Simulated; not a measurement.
# H4Er4O2, PBE +U: a self-consistent calculation at fixed positions

Program: an electronic-structure code (development build), plane waves with its own PAW datasets. The cell is a known structure type with other elements put in, at an estimated volume. It was generated, and needn't be a real material.

## Input

Lengths are in Å, energies in eV and positions fractional. Keys for the starting density, mixing and convergence are left out.

```yaml
crystal:
  lattice:
    - [4.98096201, 3.07590758, 0.0]
    - [4.98096201, -3.07590758, 0.0]
    - [0.0, 0.0, -5.46219364]
  atoms:
    - { symbol: H, position: [0.317, 0.031, 0.647], spin: 0.0 }
    - { symbol: H, position: [0.683, 0.969, 0.147], spin: 0.0 }
    - { symbol: H, position: [0.969, 0.683, 0.647], spin: 0.0 }
    - { symbol: H, position: [0.031, 0.317, 0.147], spin: 0.0 }
    - { symbol: Er, position: [0.343, 0.059, 0.303], spin: 3.0 }
    - { symbol: Er, position: [0.657, 0.941, 0.803], spin: -3.0 }
    - { symbol: Er, position: [0.941, 0.657, 0.303], spin: 3.0 }
    - { symbol: Er, position: [0.059, 0.343, 0.803], spin: -3.0 }
    - { symbol: O, position: [0.27, 0.73, 0.77], spin: 0.0 }
    - { symbol: O, position: [0.73, 0.27, 0.27], spin: 0.0 }
kpoints:
  mp_grid: { grid: [4, 4, 4], shift: [0.0, 0.0, 0.5] }
magnetization:
  spin_polarized: true
scf:
  occupations: { method: cold, width: 0.0495 }
hamiltonian:
  pseudopotentials: { kind: paw }
  xc: pbe
  hubbard:
    projectors: all-electron-ortho-atomic
    sites: [{ species: Er, l: f, u_eff: 3.68 }]
basis:
  ecutwfc: 420
```

## Result

- Free energy: -49539.3457 eV per cell, -4953.9346 eV per atom (its zero depends on the PAW datasets)
- Energy extrapolated to zero smearing: -49539.3457 eV per cell
- Valence electrons: 104
- k-points at the start of the run: 20
- Spin: collinear
- Total spin moment of the cell: about 0.0 μB

Electrons near each atom are the smooth valence density's integral over a sphere (radii in Å: H 0.66, Er 1.40, O 0.95). The spheres may overlap, only waves up to 11 Å⁻¹ are summed, and the values aren't ionic charges. The spin moments are the program's own, from other spheres that don't overlap.

| Atom | Electrons | Spin moment, μB |
|---|---|---|
| H 1 | 0.77 | 0.00 |
| H 2 | 0.77 | 0.00 |
| H 3 | 0.77 | 0.00 |
| H 4 | 0.77 | 0.00 |
| Er 5 | 20.22 | 2.15 |
| Er 6 | 20.22 | -2.15 |
| Er 7 | 20.22 | 2.15 |
| Er 8 | 20.22 | -2.15 |
| O 9 | 5.34 | 0.01 |
| O 10 | 5.34 | -0.01 |

Long-wave Fourier components of the smooth valence density, as its integral over the cell times exp(-iG·r), in electrons:

| h k l | d, Å | Re | Im |
|---|---|---|---|
| 0 1 0 | 5.234 | 13.8 | 0.00 |
| 1 0 0 | 5.234 | 13.8 | 0.00 |
| 1 1 0 | 4.981 | -51.2 | 0.00 |
| 0 1 1 | 3.779 | 3.47 | -4.53 |
| 0 1 -1 | 3.779 | -3.47 | -4.53 |
| 1 0 1 | 3.779 | -3.47 | 4.53 |
| 1 0 -1 | 3.779 | 3.47 | 4.53 |
| 1 -1 0 | 3.076 | -21.9 | 0.00 |
| 1 2 0 | 2.922 | -32.2 | 0.00 |
| 2 1 0 | 2.922 | -32.2 | 0.00 |
| 0 0 2 | 2.731 | -51.7 | 32.8 |
| 1 -1 1 | 2.680 | -49.5 | 19.3 |
| 1 -1 -1 | 2.680 | 49.5 | 19.3 |
| 0 2 0 | 2.617 | 2.03 | 0.00 |

A later search on this cell and these settings reached a lower state, so the state above isn't the ground state. An open f shell has many self-consistent states, and a run often ends in a higher one.
